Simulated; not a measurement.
# Pd3Cd3Tm3, PBE: a self-consistent calculation at fixed positions

Program: an electronic-structure code (development build), plane waves with its own PAW datasets. The cell is a known structure type with other elements put in, then strained and with its atoms displaced. It was generated, and needn't be a real material.

## Input

Lengths are in Å, energies in eV and positions fractional. Keys for the starting density, mixing and convergence are left out.

```yaml
crystal:
  lattice:
    - [7.311278, 0.010081, -0.001785]
    - [-3.646909, 6.323697, 0.008446]
    - [-0.000939, 0.004586, 3.843335]
  atoms:
    - { symbol: Pd, position: [0.322137, 0.659753, 0.00968] }
    - { symbol: Pd, position: [0.679394, 0.338758, 0.003653] }
    - { symbol: Cd, position: [0.261883, 0.994532, 0.996739] }
    - { symbol: Cd, position: [0.743877, 0.749935, 0.97893] }
    - { symbol: Cd, position: [0.99235, 0.245934, 0.003639] }
    - { symbol: Pd, position: [0.00784, 0.002165, 0.522988] }
    - { symbol: Tm, position: [0.593225, 0.996487, 0.522806] }
    - { symbol: Tm, position: [0.410851, 0.418103, 0.501545] }
    - { symbol: Tm, position: [0.98274, 0.585957, 0.530151] }
kpoints:
  mp_grid: { grid: [3, 3, 5], shift: [0.0, 0.5, 0.0] }
magnetization:
  spin_polarized: false
scf:
  occupations: { method: fermi_dirac }
  lower_state_search: "off"
hamiltonian:
  pseudopotentials: { kind: paw }
  xc: pbe
basis:
  ecutwfc: 420
```

## Result

- Free energy: -84421.1434 eV per cell, -9380.1270 eV per atom (its zero depends on the PAW datasets)
- Energy extrapolated to zero smearing: -84420.5800 eV per cell
- Valence electrons: 183
- k-points at the start of the run: 23
- Spin: not polarised

Electrons near each atom are the smooth valence density's integral over a sphere (radii in Å: Pd 1.40, Cd 1.40, Tm 1.40). The spheres may overlap, only waves up to 11 Å⁻¹ are summed, and the values aren't ionic charges.

| Atom | Electrons |
|---|---|
| Pd 1 | 17.41 |
| Pd 2 | 17.44 |
| Cd 3 | 18.96 |
| Cd 4 | 19.00 |
| Cd 5 | 19.00 |
| Pd 6 | 17.52 |
| Tm 7 | 20.95 |
| Tm 8 | 20.96 |
| Tm 9 | 20.99 |

Long-wave Fourier components of the smooth valence density, as its integral over the cell times exp(-iG·r), in electrons:

| h k l | d, Å | Re | Im |
|---|---|---|---|
| 1 0 0 | 6.339 | 3.94 | 2.87 |
| 0 1 0 | 6.329 | 2.35 | 1.25 |
| 1 -1 0 | 6.323 | 1.84 | 0.64 |
| 0 0 1 | 3.843 | 7.17 | 8.95 |
| 1 1 0 | 3.659 | 2.96 | 0.32 |
| 2 -1 0 | 3.656 | 2.13 | -6.74 |
| 1 -2 0 | 3.650 | 0.16 | 3.65 |
| 0 1 1 | 3.288 | -2.50 | 2.08 |
| 1 0 1 | 3.288 | -2.54 | 2.08 |
| 1 -1 -1 | 3.287 | -5.07 | 0.94 |
| 1 0 -1 | 3.285 | 4.42 | -3.58 |
| 1 -1 1 | 3.282 | -1.97 | 0.83 |
| 0 1 -1 | 3.281 | 4.26 | -2.31 |
| 2 0 0 | 3.169 | 12.4 | 4.47 |

This state isn't known to be the ground state.
